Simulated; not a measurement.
# MnPt3, r2SCANh: a self-consistent calculation at fixed positions

Program: an electronic-structure code (development build), plane waves with its own PAW datasets. The cell is a known structure type with other elements put in, at an estimated volume. It was generated, and needn't be a real material.

## Input

Lengths are in Å, energies in eV and positions fractional. Keys for the starting density, mixing and convergence are left out.

```yaml
crystal:
  lattice:
    - [0.0, 3.84258, 0.0]
    - [3.84258, 0.0, 0.0]
    - [1.92129, 1.92129, -3.893337]
  atoms:
    - { symbol: Mn, position: [0.0, 0.0, 0.0], spin: 4.5 }
    - { symbol: Pt, position: [0.5, 0.5, 0.0] }
    - { symbol: Pt, position: [0.75, 0.25, 0.5] }
    - { symbol: Pt, position: [0.25, 0.75, 0.5] }
kpoints:
  mp_grid: { grid: [3, 3, 3], shift: [0, 0, 0] }
magnetization:
  spin_polarized: true
scf:
  occupations: { method: fermi_dirac }
hamiltonian:
  pseudopotentials: { kind: paw }
  xc: r2scanh
basis:
  ecutwfc: 500
```

## Result

The hybrid ran on the mesh above. Its free energy and density were then corrected to a 5×5×5 mesh, by adding the change that an r2SCAN run showed between the two meshes.

- Free energy: -41511.1498 eV per cell, -10377.7874 eV per atom (its zero depends on the PAW datasets)
- Valence electrons: 69
- k-points at the start of the run: 6
- Spin: collinear
- Total spin moment of the cell: about 3.8 μB

Electrons near each atom are the smooth valence density's integral over a sphere (radii in Å: Mn 1.40, Pt 1.40). The spheres may overlap, only waves up to 11 Å⁻¹ are summed, and the values aren't ionic charges. The spin moments are the program's own, from other spheres that don't overlap.

| Atom | Electrons | Spin moment, μB |
|---|---|---|
| Mn 1 | 14.42 | 4.11 |
| Pt 2 | 17.23 | -0.28 |
| Pt 3 | 17.24 | -0.13 |
| Pt 4 | 17.24 | -0.13 |

Long-wave Fourier components of the smooth valence density, as the integral over the cell of the density times exp(-iG·r), in electrons:

| h k l | d, Å | Re | Im |
|---|---|---|---|
| 0 0 1 | 3.893 | -1.41 | 0.00 |
| 0 1 0 | 3.446 | -1.02 | 0.00 |
| 0 1 1 | 3.446 | -1.02 | 0.00 |
| 1 0 0 | 3.446 | -1.02 | 0.00 |
| 1 0 1 | 3.446 | -1.02 | 0.00 |
| 1 1 1 | 2.717 | -0.13 | 0.00 |
| 1 -1 0 | 2.717 | -0.13 | 0.00 |
| 1 1 0 | 2.228 | 31.1 | 0.00 |
| 1 1 2 | 2.228 | 31.1 | 0.00 |
| 1 -1 1 | 2.228 | 31.1 | 0.00 |
| 1 -1 -1 | 2.228 | 31.1 | 0.00 |
| 0 1 2 | 2.151 | 0.81 | 0.00 |
| 0 1 -1 | 2.151 | 0.81 | 0.00 |
| 1 0 2 | 2.151 | 0.81 | 0.00 |

This state isn't known to be the ground state. The atoms' spin moments are those before the correction to the finer mesh.
